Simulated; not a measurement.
# S4Pd2, PBEsol with spin-orbit coupling: a self-consistent calculation at fixed positions

Program: an electronic-structure code (development build), plane waves with its own PAW datasets. The cell is a known structure type with other elements put in, at an estimated volume. It was generated, and needn't be a real material.

## Input

Lengths are in Å, energies in eV and positions fractional. Keys for the starting density, mixing and convergence are left out.

```yaml
crystal:
  lattice:
    - [3.68579719, 0.0, 0.0]
    - [0.0, 3.68579719, 0.0]
    - [0.0, 0.0, 7.51992805]
  atoms:
    - { symbol: S, position: [0.0, 0.0, 0.0] }
    - { symbol: S, position: [0.5, 0.5, 0.0] }
    - { symbol: S, position: [0.5, 0.0, 0.63] }
    - { symbol: S, position: [0.0, 0.5, 0.37] }
    - { symbol: Pd, position: [0.5, 0.0, 0.27], spin: 1, spin_axis: [1.0, 0.0, 0.0] }
    - { symbol: Pd, position: [0.0, 0.5, 0.73], spin: 1, spin_axis: [1.0, 0.0, 0.0] }
kpoints:
  mp_grid: { grid: [5, 5, 3], shift: [0.5, 0.5, 0.5] }
magnetization:
  noncollinear: true
  spin_orbit: true
scf:
  occupations: { method: cold, width: 0.0111 }
hamiltonian:
  pseudopotentials: { kind: paw_fr }
  xc: pbesol
basis:
  ecutwfc: 420
```

## Result

- Free energy: -17354.9728 eV per cell, -2892.4955 eV per atom (its zero depends on the PAW datasets)
- Energy extrapolated to zero smearing: -17354.9727 eV per cell
- Valence electrons: 60
- k-points at the start of the run: 18
- Spin: spinor wavefunctions
- Total spin moment of the cell: about (0.1, 0.0, 0.0) μB

Electrons near each atom are the smooth valence density's integral over a sphere (radii in Å: S 1.32, Pd 1.40). The spheres may overlap, only waves up to 11 Å⁻¹ are summed, and the values aren't ionic charges. The spin moments are the program's own, under a smooth weight round each atom that overlaps its neighbours', so an atom can show some of a neighbour's spin and they needn't add up to the total.

| Atom | Electrons | Spin moment (x, y, z), μB |
|---|---|---|
| S 1 | 5.11 | 0.00, 0.00, 0.00 |
| S 2 | 5.11 | 0.00, 0.00, 0.00 |
| S 3 | 5.03 | 0.02, 0.00, 0.00 |
| S 4 | 5.03 | 0.02, 0.00, 0.00 |
| Pd 5 | 17.05 | 0.02, 0.00, 0.00 |
| Pd 6 | 17.05 | 0.02, 0.00, 0.00 |

Long-wave Fourier components of the smooth valence density, as its integral over the cell times exp(-iG·r), in electrons:

| h k l | d, Å | Re | Im |
|---|---|---|---|
| 0 0 1 | 7.520 | -0.97 | 0.00 |
| 0 0 2 | 3.760 | -19.6 | 0.00 |
| 0 1 1 | 3.310 | 0.00 | -20.4 |
| 0 1 -1 | 3.310 | 0.00 | 20.4 |
| 1 0 1 | 3.310 | 0.00 | 20.4 |
| 1 0 -1 | 3.310 | 0.00 | -20.4 |
| 0 1 2 | 2.632 | 0.00 | 1.28 |
| 0 1 -2 | 2.632 | 0.00 | -1.28 |
| 1 0 2 | 2.632 | 0.00 | -1.28 |
| 1 0 -2 | 2.632 | 0.00 | 1.28 |
| 1 1 0 | 2.606 | -20.4 | 0.00 |
| 1 -1 0 | 2.606 | -20.4 | 0.00 |
| 0 0 3 | 2.507 | 13.3 | 0.00 |
| 1 1 1 | 2.462 | 7.93 | 0.00 |

This state isn't known to be the ground state.
